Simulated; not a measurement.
# N6Th3Li6, r2SCAN: a self-consistent calculation at fixed positions

Program: an electronic-structure code (development build), plane waves with its own PAW datasets. The cell is strained, with displaced atoms. It was generated, and needn't be a real material.

## Input

Lengths are in Å, energies in eV and positions fractional. Keys for the starting density, mixing and convergence are left out.

```yaml
crystal:
  lattice:
    - [3.22774, 5.547104, -0.008923]
    - [-3.150041, 5.502245, -0.045451]
    - [0.03167, -0.027217, 5.505003]
  atoms:
    - { symbol: "N", position: [0.314178, 0.674489, 0.252628] }
    - { symbol: "N", position: [0.001252, 0.353173, 0.292069] }
    - { symbol: "N", position: [0.666313, 0.986135, 0.275181] }
    - { symbol: "N", position: [0.645992, 0.35809, 0.714116] }
    - { symbol: "N", position: [0.022348, 0.639335, 0.747723] }
    - { symbol: "N", position: [0.319214, 0.022148, 0.742457] }
    - { symbol: Th, position: [0.011769, 0.987655, 0.98436] }
    - { symbol: Th, position: [0.333113, 0.307259, 0.013964] }
    - { symbol: Th, position: [0.649305, 0.644264, 0.970725] }
    - { symbol: Li, position: [0.350618, 0.681043, 0.624295] }
    - { symbol: Li, position: [0.963434, 0.353579, 0.633953] }
    - { symbol: Li, position: [0.676988, 0.976711, 0.612323] }
    - { symbol: Li, position: [0.678651, 0.310661, 0.389859] }
    - { symbol: Li, position: [0.040287, 0.64858, 0.370271] }
    - { symbol: Li, position: [0.321925, 0.009836, 0.375481] }
kpoints:
  mp_grid: { grid: [3, 4, 3], shift: [0.0, 0.5, 0.0] }
magnetization:
  spin_polarized: false
scf:
  occupations: { method: gaussian, width: 0.0721 }
  lower_state_search: "off"
hamiltonian:
  pseudopotentials: { kind: paw }
  xc: r2scan
basis:
  ecutwfc: 500
```

## Result

- Free energy: -43287.2229 eV per cell, -2885.8149 eV per atom (its zero depends on the PAW datasets)
- Energy extrapolated to zero smearing: -43287.2229 eV per cell
- Valence electrons: 84
- k-points at the start of the run: 18
- Spin: not polarised

Electrons near each atom are the smooth valence density's integral over a sphere (radii in Å: N 1.02, Th 1.40, Li 1.40). The spheres may overlap, only waves up to 11 Å⁻¹ are summed, and the values aren't ionic charges.

| Atom | Electrons |
|---|---|
| N 1 | 4.82 |
| N 2 | 4.76 |
| N 3 | 4.76 |
| N 4 | 4.89 |
| N 5 | 4.78 |
| N 6 | 4.88 |
| Th 7 | 8.58 |
| Th 8 | 8.64 |
| Th 9 | 8.64 |
| Li 10 | 3.47 |
| Li 11 | 3.71 |
| Li 12 | 3.40 |
| Li 13 | 3.58 |
| Li 14 | 3.55 |
| Li 15 | 3.36 |

Long-wave Fourier components of the smooth valence density, as its integral over the cell times exp(-iG·r), in electrons:

| h k l | d, Å | Re | Im |
|---|---|---|---|
| 1 0 0 | 5.557 | -0.33 | -2.42 |
| 1 1 0 | 5.524 | -0.18 | -1.52 |
| 0 0 1 | 5.505 | 10.4 | 1.65 |
| 0 1 0 | 5.489 | -1.46 | -0.29 |
| 1 0 1 | 3.921 | -1.84 | -2.74 |
| 1 1 -1 | 3.919 | -2.45 | -1.41 |
| 0 1 -1 | 3.916 | 0.91 | 2.16 |
| 1 0 -1 | 3.901 | 0.87 | -1.81 |
| 1 1 1 | 3.880 | 3.22 | 0.51 |
| 0 1 1 | 3.858 | 0.18 | -0.17 |
| 2 1 0 | 3.209 | -3.24 | 2.03 |
| 1 -1 0 | 3.188 | -4.77 | -1.71 |
| 1 2 0 | 3.170 | -4.54 | 3.74 |
| 2 0 0 | 2.779 | -0.56 | -2.68 |

This state isn't known to be the ground state.
